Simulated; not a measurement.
# Ce2Ga4, LDA with spin-orbit coupling: a self-consistent calculation at fixed positions

Program: an electronic-structure code (development build), plane waves with its own PAW datasets. The cell is a crystal's, with a point defect. It was generated, and needn't be a real material.

## Input

Lengths are in Å, energies in eV and positions fractional. Keys for the starting density, mixing and convergence are left out.

```yaml
crystal:
  lattice:
    - [0.081523, 3.986428, 4.068617]
    - [4.271822, 0.040301, 4.10984]
    - [4.179936, 3.935764, 0.132187]
  atoms:
    - { symbol: Ce, position: [0.608285, 0.632089, 0.613608] }
    - { symbol: Ga, position: [0.140981, 0.632175, 0.609309] }
    - { symbol: Ga, position: [0.609121, 0.647642, 0.106816] }
    - { symbol: Ga, position: [0.642254, 0.125987, 0.601003] }
    - { symbol: Ce, position: [0.01185, 0.024884, 0.984738] }
    - { symbol: Ga, position: [0.288004, 0.209935, 0.253288] }
kpoints:
  mp_grid: { grid: [4, 4, 4], shift: [0.0, 0.0, 0.5] }
magnetization:
  noncollinear: true
  spin_orbit: true
scf:
  occupations: { method: methfessel_paxton, width: 0.1026 }
hamiltonian:
  pseudopotentials: { kind: paw_fr }
  xc: lda
basis:
  ecutwfc: 420
```

## Result

- Free energy: -27635.5032 eV per cell, -4605.9172 eV per atom (its zero depends on the PAW datasets)
- Energy extrapolated to zero smearing: -27635.5058 eV per cell
- Valence electrons: 76
- k-points at the start of the run: 32
- Spin: spinor wavefunctions, with every site's spin moment under 0.01 μB

Electrons near each atom are the smooth valence density's integral over a sphere (radii in Å: Ce 1.40, Ga 1.40). The spheres may overlap, only waves up to 11 Å⁻¹ are summed, and the values aren't ionic charges.

| Atom | Electrons |
|---|---|
| Ce 1 | 9.58 |
| Ga 2 | 12.07 |
| Ga 3 | 12.04 |
| Ga 4 | 12.00 |
| Ce 5 | 9.34 |
| Ga 6 | 11.79 |

Long-wave Fourier components of the smooth valence density, as its integral over the cell times exp(-iG·r), in electrons:

| h k l | d, Å | Re | Im |
|---|---|---|---|
| 1 1 1 | 4.768 | -10.1 | -7.57 |
| 0 1 0 | 4.702 | -1.19 | 3.08 |
| 1 0 0 | 4.647 | -9.43 | 0.70 |
| 0 0 1 | 4.567 | -7.19 | 1.53 |
| 0 1 1 | 4.182 | -3.76 | 0.53 |
| 1 1 0 | 4.020 | -1.16 | 1.77 |
| 1 0 1 | 3.940 | -3.94 | 6.37 |
| 1 2 1 | 2.961 | 17.7 | -1.22 |
| 1 -1 0 | 2.873 | 6.99 | 0.38 |
| 1 1 2 | 2.863 | 17.8 | -0.81 |
| 2 1 1 | 2.847 | 17.4 | -1.82 |
| 1 0 -1 | 2.839 | 7.76 | -2.83 |
| 0 1 -1 | 2.782 | 7.65 | 3.21 |
| 1 2 2 | 2.532 | 14.5 | -14.9 |

A later search on this cell and these settings reached a lower state, so the state above isn't the ground state. An open f shell has many self-consistent states, and a run often ends in a higher one.
